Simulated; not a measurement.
# Mn2Ti4O8, r2SCAN: a self-consistent calculation at fixed positions

Program: an electronic-structure code (development build), plane waves with its own PAW datasets. The cell is a known structure type with other elements put in, at an estimated volume. It was generated, and needn't be a real material.

## Input

Lengths are in Å, energies in eV and positions fractional. Keys for the starting density, mixing and convergence are left out.

```yaml
crystal:
  lattice:
    - [0.0, 4.08453577, 4.08453577]
    - [4.08453577, 0.0, 4.08453577]
    - [4.08453577, 4.08453577, 0.0]
  atoms:
    - { symbol: Mn, position: [0.125, 0.125, 0.125] }
    - { symbol: Mn, position: [0.875, 0.875, 0.875] }
    - { symbol: Ti, position: [0.5, 0.5, 0.5] }
    - { symbol: Ti, position: [0.0, 0.5, 0.5] }
    - { symbol: Ti, position: [0.5, 0.5, 0.0] }
    - { symbol: Ti, position: [0.5, 0.0, 0.5] }
    - { symbol: O, position: [0.2639, 0.2639, 0.2639] }
    - { symbol: O, position: [0.2917, 0.7361, 0.7361] }
    - { symbol: O, position: [0.2639, 0.2639, 0.7083] }
    - { symbol: O, position: [0.7361, 0.2917, 0.7361] }
    - { symbol: O, position: [0.7083, 0.2639, 0.2639] }
    - { symbol: O, position: [0.7361, 0.7361, 0.7361] }
    - { symbol: O, position: [0.2639, 0.7083, 0.2639] }
    - { symbol: O, position: [0.7361, 0.7361, 0.2917] }
kpoints:
  mp_grid: { grid: [4, 4, 4], shift: [0.0, 0.0, 0.0] }
magnetization:
  spin_polarized: false
scf:
  occupations: { method: fermi_dirac, width: 0.0445 }
  lower_state_search: "off"
hamiltonian:
  pseudopotentials: { kind: paw }
  xc: r2scan
basis:
  ecutwfc: 500
```

## Result

- Free energy: -22383.9621 eV per cell, -1598.8544 eV per atom (its zero depends on the PAW datasets)
- Energy extrapolated to zero smearing: -22383.9091 eV per cell
- Valence electrons: 126
- k-points at the start of the run: 8
- Spin: not polarised

Electrons near each atom are the smooth valence density's integral over a sphere (radii in Å: Mn 1.40, Ti 1.40, O 0.95). The spheres may overlap, only waves up to 11 Å⁻¹ are summed, and the values aren't ionic charges.

| Atom | Electrons |
|---|---|
| Mn 1 | 14.92 |
| Mn 2 | 14.92 |
| Ti 3 | 12.44 |
| Ti 4 | 12.44 |
| Ti 5 | 12.44 |
| Ti 6 | 12.44 |
| O 7 | 5.91 |
| O 8 | 5.91 |
| O 9 | 5.91 |
| O 10 | 5.91 |
| O 11 | 5.91 |
| O 12 | 5.91 |
| O 13 | 5.91 |
| O 14 | 5.91 |

Long-wave Fourier components of the smooth valence density, as its integral over the cell times exp(-iG·r), in electrons:

| h k l | d, Å | Re | Im |
|---|---|---|---|
| 0 0 1 | 4.716 | -6.59 | 0.00 |
| 0 1 0 | 4.716 | -6.59 | 0.00 |
| 1 0 0 | 4.716 | -6.59 | 0.00 |
| 1 1 1 | 4.716 | 6.59 | 0.00 |
| 0 1 -1 | 2.888 | 21.4 | 0.00 |
| 1 0 -1 | 2.888 | 21.4 | 0.00 |
| 1 1 2 | 2.888 | -21.4 | 0.00 |
| 1 2 1 | 2.888 | -21.4 | 0.00 |
| 1 -1 0 | 2.888 | 21.4 | 0.00 |
| 2 1 1 | 2.888 | -21.4 | 0.00 |
| 0 1 2 | 2.463 | -23.8 | 0.00 |
| 0 2 1 | 2.463 | -23.8 | 0.00 |
| 1 0 2 | 2.463 | -23.8 | 0.00 |
| 1 2 2 | 2.463 | -23.8 | 0.00 |

This state isn't known to be the ground state.
